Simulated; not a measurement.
# MgRh6As4, PBE: a self-consistent calculation at fixed positions

Program: an electronic-structure code (development build), plane waves with its own PAW datasets. The cell is a slab in vacuum. It was generated, and needn't be a real material.

## Input

Lengths are in Å, energies in eV and positions fractional. Keys for the starting density, mixing and convergence are left out.

```yaml
crystal:
  lattice:
    - [7.035088, 0.0, 0.0]
    - [3.63359, -6.281067, 0.0]
    - [0.0, 0.0, 15.932914]
  atoms:
    - { symbol: Mg, position: [0.009705, 0.002735, 0.067855] }
    - { symbol: Rh, position: [0.926812, 0.529878, 0.061936] }
    - { symbol: Rh, position: [0.520411, 0.900765, 0.062955] }
    - { symbol: Rh, position: [0.551703, 0.535749, 0.065381] }
    - { symbol: Rh, position: [0.663769, 0.18536, 0.182396] }
    - { symbol: Rh, position: [0.227891, 0.588125, 0.173206] }
    - { symbol: Rh, position: [0.220924, 0.167931, 0.165206] }
    - { symbol: As, position: [0.375029, 0.320667, 0.058292] }
    - { symbol: As, position: [0.366954, 0.782413, 0.156233] }
    - { symbol: As, position: [0.74852, 0.432393, 0.168336] }
    - { symbol: As, position: [0.821411, 0.766286, 0.15366] }
kpoints:
  mp_grid: { grid: [3, 3, 1], shift: [0.5, 0.0, 0.0] }
magnetization:
  spin_polarized: false
scf:
  occupations: { method: fermi_dirac }
  lower_state_search: "off"
hamiltonian:
  pseudopotentials: { kind: paw }
  xc: pbe
basis:
  ecutwfc: 420
```

## Result

- Free energy: -59758.9119 eV per cell, -5432.6284 eV per atom (its zero depends on the PAW datasets)
- Energy extrapolated to zero smearing: -59758.7767 eV per cell
- Valence electrons: 172
- k-points at the start of the run: 5
- Spin: not polarised

Electrons near each atom are the smooth valence density's integral over a sphere (radii in Å: Mg 1.40, Rh 1.40, As 1.40). The spheres may overlap, only waves up to 11 Å⁻¹ are summed, and the values aren't ionic charges.

| Atom | Electrons |
|---|---|
| Mg 1 | 8.82 |
| Rh 2 | 16.60 |
| Rh 3 | 16.54 |
| Rh 4 | 17.09 |
| Rh 5 | 16.33 |
| Rh 6 | 16.57 |
| Rh 7 | 16.18 |
| As 8 | 14.20 |
| As 9 | 15.29 |
| As 10 | 15.15 |
| As 11 | 14.70 |

Long-wave Fourier components of the smooth valence density, as its integral over the cell times exp(-iG·r), in electrons:

| h k l | d, Å | Re | Im |
|---|---|---|---|
| 0 0 1 | 15.933 | 116 | -110 |
| 0 0 2 | 7.966 | 4.95 | -127 |
| 0 1 0 | 6.281 | -21.9 | 4.65 |
| 1 1 0 | 6.186 | -5.26 | -6.84 |
| 1 0 0 | 6.090 | -22.7 | 2.15 |
| 0 1 1 | 5.843 | -14.9 | 17.5 |
| 0 1 -1 | 5.843 | -18.0 | -5.99 |
| 1 1 1 | 5.767 | -10.8 | -9.94 |
| 1 1 -1 | 5.767 | -6.77 | -5.63 |
| 1 0 1 | 5.688 | -16.9 | 13.3 |
| 1 0 -1 | 5.688 | -18.3 | -9.67 |
| 0 0 3 | 5.311 | -56.9 | -60.1 |
| 0 1 2 | 4.932 | 1.06 | 19.9 |
| 0 1 -2 | 4.932 | -12.1 | -9.67 |

This state isn't known to be the ground state.
